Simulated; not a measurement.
# Cl8Ni2Ba2, a composed functional: a self-consistent calculation at fixed positions

Program: an electronic-structure code (development build), plane waves with its own PAW datasets. The cell is a known structure type with other elements put in, then strained and with its atoms displaced. It was generated, and needn't be a real material.

## Input

Lengths are in Å, energies in eV and positions fractional. Keys for the starting density, mixing and convergence are left out.

```yaml
crystal:
  lattice:
    - [-6.898792, -0.053302, -0.123853]
    - [0.089107, 0.097443, 5.081254]
    - [0.111173, 8.539388, 2.709906]
  atoms:
    - { symbol: Cl, position: [0.669609, 0.515947, 0.933915] }
    - { symbol: Cl, position: [0.179874, 0.435799, 0.051679] }
    - { symbol: Ni, position: [0.992538, 0.576099, 0.824041] }
    - { symbol: Ni, position: [0.513101, 0.424184, 0.173517] }
    - { symbol: Cl, position: [0.982358, 0.098225, 0.840012] }
    - { symbol: Cl, position: [0.480976, 0.916675, 0.151366] }
    - { symbol: Cl, position: [0.262785, 0.638956, 0.684978] }
    - { symbol: Cl, position: [0.772835, 0.324549, 0.345018] }
    - { symbol: Cl, position: [0.813936, 0.708053, 0.591667] }
    - { symbol: Cl, position: [0.29227, 0.304363, 0.389788] }
    - { symbol: Ba, position: [0.526698, 0.132382, 0.722773] }
    - { symbol: Ba, position: [0.039589, 0.884815, 0.288744] }
kpoints:
  mp_grid: { grid: [3, 4, 2], shift: [0.5, 0.5, 0.5] }
magnetization:
  spin_polarized: false
scf:
  occupations: { method: fermi_dirac }
  lower_state_search: "off"
hamiltonian:
  pseudopotentials: { kind: paw }
  xc: { exchange: r2scan, correlation: pbe }
basis:
  ecutwfc: 500
```

## Result

- Free energy: -32307.3679 eV per cell, -2692.2807 eV per atom (its zero depends on the PAW datasets)
- Energy extrapolated to zero smearing: -32307.2624 eV per cell
- Valence electrons: 112
- k-points at the start of the run: 12
- Spin: not polarised

Electrons near each atom are the smooth valence density's integral over a sphere (radii in Å: Cl 1.28, Ni 1.38, Ba 1.40). The spheres may overlap, only waves up to 11 Å⁻¹ are summed, and the values aren't ionic charges.

| Atom | Electrons |
|---|---|
| Cl 1 | 6.29 |
| Cl 2 | 6.29 |
| Ni 3 | 17.49 |
| Ni 4 | 17.30 |
| Cl 5 | 6.24 |
| Cl 6 | 6.24 |
| Cl 7 | 6.32 |
| Cl 8 | 6.29 |
| Cl 9 | 6.30 |
| Cl 10 | 6.29 |
| Ba 11 | 7.28 |
| Ba 12 | 7.29 |

Long-wave Fourier components of the smooth valence density, as its integral over the cell times exp(-iG·r), in electrons:

| h k l | d, Å | Re | Im |
|---|---|---|---|
| 0 0 1 | 8.485 | 14.8 | 0.93 |
| 1 0 0 | 6.895 | 0.78 | 1.00 |
| 1 0 -1 | 5.390 | 1.28 | -25.0 |
| 1 0 1 | 5.313 | -5.50 | 24.3 |
| 0 1 1 | 4.916 | -28.4 | -3.27 |
| 0 1 0 | 4.812 | -29.7 | -3.04 |
| 0 0 2 | 4.243 | -26.6 | 2.29 |
| 1 -1 -1 | 4.077 | 0.74 | 22.4 |
| 1 -1 0 | 4.001 | 0.89 | -17.6 |
| 1 1 1 | 3.932 | -2.23 | -24.5 |
| 1 1 0 | 3.893 | -0.17 | 15.3 |
| 0 1 2 | 3.853 | 6.08 | -0.81 |
| 0 1 -1 | 3.707 | 1.36 | 0.50 |
| 1 0 -2 | 3.637 | 4.47 | -29.8 |

This state isn't known to be the ground state.
